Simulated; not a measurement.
# ZnBr2, LDA: a self-consistent calculation at fixed positions

Program: an electronic-structure code (development build), plane waves with its own PAW datasets. The cell is strained, with displaced atoms. It was generated, and needn't be a real material.

## Input

Lengths are in Å, energies in eV and positions fractional. Keys for the starting density, mixing and convergence are left out.

```yaml
crystal:
  lattice:
    - [3.886529, 0.047669, -0.048663]
    - [-1.901981, 3.321367, 0.047407]
    - [-0.105027, -2.187692, 6.431994]
  atoms:
    - { symbol: Zn, position: [0.056105, 0.048663, 0.993247] }
    - { symbol: Br, position: [0.221544, 0.521528, 0.733888] }
    - { symbol: Br, position: [0.725469, 0.472287, 0.245608] }
kpoints:
  mp_grid: { grid: [5, 6, 3], shift: [0.0, 0.5, 0.5] }
magnetization:
  spin_polarized: false
scf:
  occupations: { method: methfessel_paxton, width: 0.0366 }
  lower_state_search: "off"
hamiltonian:
  pseudopotentials: { kind: paw }
  xc: lda
basis:
  ecutwfc: 420
```

## Result

- Free energy: -8635.8145 eV per cell, -2878.6048 eV per atom (its zero depends on the PAW datasets)
- Energy extrapolated to zero smearing: -8635.8145 eV per cell
- Valence electrons: 26
- k-points at the start of the run: 45
- Spin: not polarised

Electrons near each atom are the smooth valence density's integral over a sphere (radii in Å: Zn 1.40, Br 1.40). The spheres may overlap, only waves up to 11 Å⁻¹ are summed, and the values aren't ionic charges.

| Atom | Electrons |
|---|---|
| Zn 1 | 10.88 |
| Br 2 | 6.00 |
| Br 3 | 5.99 |

Long-wave Fourier components of the smooth valence density, as its integral over the cell times exp(-iG·r), in electrons:

| h k l | d, Å | Re | Im |
|---|---|---|---|
| 0 0 1 | 6.445 | 10.4 | 0.44 |
| 1 0 0 | 3.337 | 8.30 | -3.02 |
| 1 -1 0 | 3.291 | 7.62 | -0.57 |
| 0 1 -1 | 3.288 | 9.45 | -3.03 |
| 0 0 2 | 3.223 | 2.27 | -0.09 |
| 1 0 -1 | 3.219 | 1.61 | -4.03 |
| 0 1 0 | 3.174 | 2.03 | -2.74 |
| 1 -1 1 | 3.116 | 2.70 | -1.31 |
| 1 -1 -1 | 2.775 | 12.7 | -0.32 |
| 1 0 1 | 2.760 | 12.2 | -1.38 |
| 0 1 -2 | 2.732 | 11.8 | -3.54 |
| 1 0 -2 | 2.571 | 7.08 | -3.26 |
| 0 1 1 | 2.547 | 6.80 | -2.05 |
| 1 -1 2 | 2.486 | 8.26 | 0.49 |

This state isn't known to be the ground state.
